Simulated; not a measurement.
# Sb6Ga10, r2SCAN: a self-consistent calculation at fixed positions

Program: an electronic-structure code (development build), plane waves with its own PAW datasets. The cell is a known structure type with other elements put in, at an estimated volume. It was generated, and needn't be a real material.

## Input

Lengths are in Å, energies in eV and positions fractional. Keys for the starting density, mixing and convergence are left out.

```yaml
crystal:
  lattice:
    - [-5.695653, 0.0, 0.0]
    - [2.847827, 0.0, 6.786752]
    - [2.847827, 8.544366, 0.0]
  atoms:
    - { symbol: Sb, position: [0.99981, 0.99962, 0.0] }
    - { symbol: Sb, position: [0.24981, 0.49962, 0.5] }
    - { symbol: Sb, position: [0.57782, 0.51308, 0.16358] }
    - { symbol: Sb, position: [0.93526, 0.51308, 0.83642] }
    - { symbol: Sb, position: [0.34884, 0.01308, 0.66358] }
    - { symbol: Sb, position: [0.66424, 0.01308, 0.33642] }
    - { symbol: Ga, position: [0.44752, 0.89504, 0.0] }
    - { symbol: Ga, position: [0.69752, 0.39504, 0.5] }
    - { symbol: Ga, position: [0.92233, 0.31176, 0.13536] }
    - { symbol: Ga, position: [0.38943, 0.31176, 0.86464] }
    - { symbol: Ga, position: [0.77479, 0.81176, 0.63536] }
    - { symbol: Ga, position: [0.03697, 0.81176, 0.36464] }
    - { symbol: Ga, position: [0.17925, 0.67344, 0.17394] }
    - { symbol: Ga, position: [0.49419, 0.67344, 0.82606] }
    - { symbol: Ga, position: [0.91813, 0.17344, 0.67394] }
    - { symbol: Ga, position: [0.25531, 0.17344, 0.32606] }
kpoints:
  mp_grid: { grid: [4, 3, 2], shift: [0.5, 0.0, 0.0] }
magnetization:
  spin_polarized: false
scf:
  occupations: { method: fermi_dirac }
  lower_state_search: "off"
hamiltonian:
  pseudopotentials: { kind: paw }
  xc: r2scan
basis:
  ecutwfc: 500
```

## Result

- Free energy: -76893.2121 eV per cell, -4805.8258 eV per atom (its zero depends on the PAW datasets)
- Energy extrapolated to zero smearing: -76893.0829 eV per cell
- Valence electrons: 220
- k-points at the start of the run: 12
- Spin: not polarised

Electrons near each atom are the smooth valence density's integral over a sphere (radii in Å: Sb 1.40, Ga 1.40). The spheres may overlap, only waves up to 11 Å⁻¹ are summed, and the values aren't ionic charges.

| Atom | Electrons |
|---|---|
| Sb 1 | 13.03 |
| Sb 2 | 13.02 |
| Sb 3 | 13.05 |
| Sb 4 | 13.05 |
| Sb 5 | 13.05 |
| Sb 6 | 13.05 |
| Ga 7 | 12.01 |
| Ga 8 | 12.02 |
| Ga 9 | 12.05 |
| Ga 10 | 12.05 |
| Ga 11 | 12.05 |
| Ga 12 | 12.04 |
| Ga 13 | 12.12 |
| Ga 14 | 12.12 |
| Ga 15 | 12.12 |
| Ga 16 | 12.12 |

Long-wave Fourier components of the smooth valence density, as its integral over the cell times exp(-iG·r), in electrons:

| h k l | d, Å | Re | Im |
|---|---|---|---|
| 0 1 1 | 5.314 | -3.80 | 6.82 |
| 0 1 -1 | 5.314 | -3.80 | 6.83 |
| 1 0 0 | 5.020 | 1.98 | -3.72 |
| 1 0 -1 | 5.020 | 3.73 | 1.98 |
| 1 -1 0 | 5.020 | 1.99 | 3.73 |
| 1 -1 -1 | 5.020 | 3.74 | -1.99 |
| 0 0 2 | 4.272 | -7.35 | 0.00 |
| 1 -1 1 | 3.861 | -9.44 | 14.2 |
| 1 0 1 | 3.861 | -9.45 | -14.2 |
| 1 0 -2 | 3.861 | -14.2 | 9.46 |
| 1 -1 -2 | 3.861 | -14.2 | -9.43 |
| 1 1 0 | 3.469 | 6.29 | -8.41 |
| 1 1 -1 | 3.469 | -8.41 | -6.30 |
| 1 -2 0 | 3.469 | 6.29 | 8.41 |

This state isn't known to be the ground state.
